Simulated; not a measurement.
# Ru2Ir3Lu, HSE06: a self-consistent calculation at fixed positions

Program: an electronic-structure code (development build), plane waves with its own PAW datasets. The cell is a known structure type with other elements put in, at an estimated volume. It was generated, and needn't be a real material.

## Input

Lengths are in Å, energies in eV and positions fractional. Keys for the starting density, mixing and convergence are left out.

```yaml
crystal:
  lattice:
    - [5.832598, 0.0, 0.0]
    - [-2.916299, 5.05118, 0.0]
    - [0.0, 0.0, 3.276092]
  atoms:
    - { symbol: Ru, position: [0.3333, 0.6667, 0.0] }
    - { symbol: Ru, position: [0.6666, 0.3333, 0.0] }
    - { symbol: Ir, position: [0.5, 0.0, 0.5] }
    - { symbol: Ir, position: [0.5, 0.5, 0.5] }
    - { symbol: Ir, position: [0.0, 0.5, 0.5] }
    - { symbol: Lu, position: [0.0, 0.0, 0.0] }
kpoints:
  mp_grid: { grid: [2, 2, 4], shift: [0, 0, 0] }
magnetization:
  spin_polarized: false
scf:
  occupations: { method: cold, width: 0.1027 }
hamiltonian:
  pseudopotentials: { kind: paw }
  xc: hse06
basis:
  ecutwfc: 420
```

## Result

The hybrid ran on the mesh above. Its free energy and density were then corrected to a 4×4×6 mesh, by adding the change that a PBE run showed between the two meshes.

- Free energy: -62297.8929 eV per cell, -10382.9821 eV per atom (its zero depends on the PAW datasets)
- Valence electrons: 108
- k-points at the start of the run: 9
- Spin: not polarised

Electrons near each atom are the smooth valence density's integral over a sphere (radii in Å: Ru 1.40, Ir 1.40, Lu 1.40). The spheres may overlap, only waves up to 11 Å⁻¹ are summed, and the values aren't ionic charges.

| Atom | Electrons |
|---|---|
| Ru 1 | 16.34 |
| Ru 2 | 16.34 |
| Ir 3 | 16.59 |
| Ir 4 | 16.58 |
| Ir 5 | 16.58 |
| Lu 6 | 22.70 |

Long-wave Fourier components of the smooth valence density, as its integral over the cell times exp(-iG·r), in electrons:

| h k l | d, Å | Re | Im |
|---|---|---|---|
| 0 1 0 | 5.051 | -5.84 | 0.00 |
| 1 0 0 | 5.051 | -5.85 | 0.00 |
| 1 -1 0 | 5.051 | -5.85 | 0.00 |
| 0 0 1 | 3.276 | 6.45 | 0.00 |
| 1 1 0 | 2.916 | 25.9 | 0.01 |
| 1 -2 0 | 2.916 | 25.9 | 0.01 |
| 2 -1 0 | 2.916 | 25.9 | 0.01 |
| 0 1 1 | 2.749 | 16.3 | 0.00 |
| 0 1 -1 | 2.749 | 16.3 | 0.00 |
| 1 0 1 | 2.749 | 16.4 | 0.00 |
| 1 0 -1 | 2.749 | 16.4 | 0.00 |
| 1 -1 1 | 2.749 | 16.4 | 0.00 |
| 1 -1 -1 | 2.749 | 16.4 | 0.00 |
| 0 2 0 | 2.526 | 31.8 | 0.00 |

This state isn't known to be the ground state.
